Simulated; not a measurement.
# SrPt3AlN, a composed functional: a self-consistent calculation at fixed positions

Program: an electronic-structure code (development build), plane waves with its own PAW datasets. The cell is a crystal's, with a point defect. It was generated, and needn't be a real material.

## Input

Lengths are in Å, energies in eV and positions fractional. Keys for the starting density, mixing and convergence are left out.

```yaml
crystal:
  lattice:
    - [5.739453, 0.037858, 0.015527]
    - [-2.83694, 4.980756, -0.023286]
    - [0.010677, -0.012325, 3.862621]
  atoms:
    - { symbol: Sr, position: [0.998205, 0.007938, 0.008137] }
    - { symbol: Pt, position: [0.509468, 0.009963, 0.497245] }
    - { symbol: Pt, position: [0.500015, 0.500805, 0.49641] }
    - { symbol: Pt, position: [0.999327, 0.516784, 0.507144] }
    - { symbol: Al, position: [0.663418, 0.326735, 0.006247] }
    - { symbol: "N", position: [0.33819, 0.669067, 0.998514] }
kpoints:
  mp_grid: { grid: [4, 4, 5], shift: [0.0, 0.5, 0.5] }
magnetization:
  spin_polarized: false
scf:
  occupations: { method: fermi_dirac }
  lower_state_search: "off"
hamiltonian:
  pseudopotentials: { kind: paw }
  xc:
    exchange: { pbe: { weight: 1.0, kappa: 1.155, mu: 0.2176 } }
    correlation: pbe
basis:
  ecutwfc: 420
```

## Result

- Free energy: -42056.6231 eV per cell, -7009.4372 eV per atom (its zero depends on the PAW datasets)
- Energy extrapolated to zero smearing: -42056.5596 eV per cell
- Valence electrons: 72
- k-points at the start of the run: 40
- Spin: not polarised

Electrons near each atom are the smooth valence density's integral over a sphere (radii in Å: Sr 1.40, Pt 1.40, Al 1.40, N 1.02). The spheres may overlap, only waves up to 11 Å⁻¹ are summed, and the values aren't ionic charges.

| Atom | Electrons |
|---|---|
| Sr 1 | 8.00 |
| Pt 2 | 16.94 |
| Pt 3 | 16.92 |
| Pt 4 | 16.90 |
| Al 5 | 2.53 |
| N 6 | 4.36 |

Long-wave Fourier components of the smooth valence density, as its integral over the cell times exp(-iG·r), in electrons:

| h k l | d, Å | Re | Im |
|---|---|---|---|
| 1 0 0 | 5.006 | -10.9 | -1.16 |
| 0 1 0 | 4.999 | -10.6 | 2.60 |
| 1 -1 0 | 4.949 | -10.6 | 1.14 |
| 0 0 1 | 3.862 | -28.4 | -0.26 |
| 0 1 -1 | 3.066 | 13.9 | 2.51 |
| 1 0 1 | 3.061 | 13.7 | -2.48 |
| 1 -1 1 | 3.057 | 13.7 | 3.28 |
| 1 0 -1 | 3.056 | 13.6 | -3.87 |
| 0 1 1 | 3.047 | 13.6 | 1.16 |
| 1 -1 -1 | 3.033 | 13.6 | 4.86 |
| 1 1 0 | 2.899 | -2.52 | 2.03 |
| 2 -1 0 | 2.869 | -2.58 | -1.65 |
| 1 -2 0 | 2.866 | -2.89 | 1.87 |
| 2 0 0 | 2.503 | 29.0 | 1.34 |

This state isn't known to be the ground state.
